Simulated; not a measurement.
# Se4HgIn2, r2SCAN: a self-consistent calculation at fixed positions

Program: an electronic-structure code (development build), plane waves with its own PAW datasets. The cell matches entry 1537377 of the Crystallography Open Database, at 1.004 times its volume per atom.

## Input

Lengths are in Å, energies in eV and positions fractional. Keys for the starting density, mixing and convergence are left out.

```yaml
crystal:
  lattice:
    - [0.0, 5.770841, 0.0]
    - [5.770841, 0.0, 0.0]
    - [2.885421, 2.885421, -5.907002]
  atoms:
    - { symbol: Se, position: [0.367, 0.407, 0.726] }
    - { symbol: Se, position: [0.593, 0.093, 0.274] }
    - { symbol: Se, position: [0.907, 0.867, 0.726] }
    - { symbol: Se, position: [0.133, 0.633, 0.274] }
    - { symbol: Hg, position: [0.0, 0.0, 0.0] }
    - { symbol: In, position: [0.75, 0.25, 0.5] }
    - { symbol: In, position: [0.5, 0.5, 0.0] }
kpoints:
  mp_grid: { grid: [4, 4, 3], shift: [0.0, 0.0, 0.5] }
magnetization:
  spin_polarized: false
scf:
  occupations: { method: fermi_dirac, width: 0.0546 }
  lower_state_search: "off"
hamiltonian:
  pseudopotentials: { kind: paw }
  xc: r2scan
basis:
  ecutwfc: 500
```

## Result

- Free energy: -46968.0301 eV per cell, -6709.7186 eV per atom (its zero depends on the PAW datasets)
- Energy extrapolated to zero smearing: -46968.0301 eV per cell
- Valence electrons: 110
- k-points at the start of the run: 26
- Spin: not polarised

Electrons near each atom are the smooth valence density's integral over a sphere (radii in Å: Se 1.40, Hg 1.40, In 1.40). The spheres may overlap, only waves up to 11 Å⁻¹ are summed, and the values aren't ionic charges.

| Atom | Electrons |
|---|---|
| Se 1 | 15.08 |
| Se 2 | 15.08 |
| Se 3 | 15.08 |
| Se 4 | 15.08 |
| Hg 5 | 18.67 |
| In 6 | 11.50 |
| In 7 | 11.46 |

Long-wave Fourier components of the smooth valence density, as its integral over the cell times exp(-iG·r), in electrons:

| h k l | d, Å | Re | Im |
|---|---|---|---|
| 0 0 1 | 5.907 | 8.80 | 0.00 |
| 0 1 0 | 5.185 | 6.37 | -5.09 |
| 0 1 1 | 5.185 | 6.37 | 5.09 |
| 1 0 0 | 5.185 | 6.37 | 5.09 |
| 1 0 1 | 5.185 | 6.37 | -5.09 |
| 1 1 1 | 4.081 | 14.3 | 0.00 |
| 1 -1 0 | 4.081 | 14.3 | 0.00 |
| 1 1 0 | 3.357 | 30.2 | 45.5 |
| 1 1 2 | 3.357 | 30.2 | -45.5 |
| 1 -1 1 | 3.357 | 30.2 | 45.5 |
| 1 -1 -1 | 3.357 | 30.2 | -45.5 |
| 0 1 2 | 3.253 | 5.32 | -10.9 |
| 1 0 2 | 3.253 | 5.32 | 10.9 |
| 0 1 -1 | 3.253 | 5.32 | 10.9 |

This state isn't known to be the ground state.
